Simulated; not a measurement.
# YSi2Os2, PBEsol with spin-orbit coupling: a self-consistent calculation at fixed positions

Program: an electronic-structure code (development build), plane waves with its own PAW datasets. The cell is a known structure type with other elements put in, at an estimated volume. It was generated, and needn't be a real material.

## Input

Lengths are in Å, energies in eV and positions fractional. Keys for the starting density, mixing and convergence are left out.

```yaml
crystal:
  lattice:
    - [0.0, 4.0575494, 0.0]
    - [4.0575494, 0.0, 0.0]
    - [2.0287742, 2.0287742, -4.99266779]
  atoms:
    - { symbol: "Y", position: [0.0, 0.0, 0.0] }
    - { symbol: Si, position: [0.375, 0.375, 0.25] }
    - { symbol: Si, position: [0.625, 0.625, 0.75] }
    - { symbol: Os, position: [0.75, 0.25, 0.5], spin: 2, spin_axis: [0.35232, 0.35232, -0.86703] }
    - { symbol: Os, position: [0.25, 0.75, 0.5], spin: 2, spin_axis: [0.35232, 0.35232, -0.86703] }
kpoints:
  mp_grid: { grid: [5, 5, 4], shift: [0.0, 0.0, 0.5] }
magnetization:
  noncollinear: true
  spin_orbit: true
scf:
  occupations: { method: cold, width: 0.0805 }
hamiltonian:
  pseudopotentials: { kind: paw_fr }
  xc: pbesol
basis:
  ecutwfc: 420
```

## Result

- Free energy: -27601.8684 eV per cell, -5520.3737 eV per atom (its zero depends on the PAW datasets)
- Energy extrapolated to zero smearing: -27601.8688 eV per cell
- Valence electrons: 51
- k-points at the start of the run: 30
- Spin: spinor wavefunctions, with every site's spin moment under 0.01 μB

Electrons near each atom are the smooth valence density's integral over a sphere (radii in Å: Y 1.40, Si 1.40, Os 1.40). The spheres may overlap, only waves up to 11 Å⁻¹ are summed, and the values aren't ionic charges.

| Atom | Electrons |
|---|---|
| Y 1 | 8.89 |
| Si 2 | 4.17 |
| Si 3 | 4.17 |
| Os 4 | 15.20 |
| Os 5 | 15.20 |

Long-wave Fourier components of the smooth valence density, as its integral over the cell times exp(-iG·r), in electrons:

| h k l | d, Å | Re | Im |
|---|---|---|---|
| 0 0 1 | 4.993 | -17.8 | 0.00 |
| 0 1 0 | 3.759 | 4.06 | 0.00 |
| 1 0 0 | 3.759 | 4.06 | 0.00 |
| 0 1 1 | 3.759 | 4.06 | 0.00 |
| 1 0 1 | 3.759 | 4.06 | 0.00 |
| 1 -1 0 | 2.869 | -10.5 | 0.00 |
| 1 1 1 | 2.869 | -10.5 | 0.00 |
| 0 1 -1 | 2.573 | 5.22 | 0.00 |
| 1 0 -1 | 2.573 | 5.22 | 0.00 |
| 0 1 2 | 2.573 | 5.22 | 0.00 |
| 1 0 2 | 2.573 | 5.22 | 0.00 |
| 0 0 2 | 2.496 | 17.4 | 0.00 |
| 1 1 0 | 2.488 | 18.5 | 0.00 |
| 1 -1 1 | 2.488 | 18.5 | 0.00 |

This state isn't known to be the ground state.
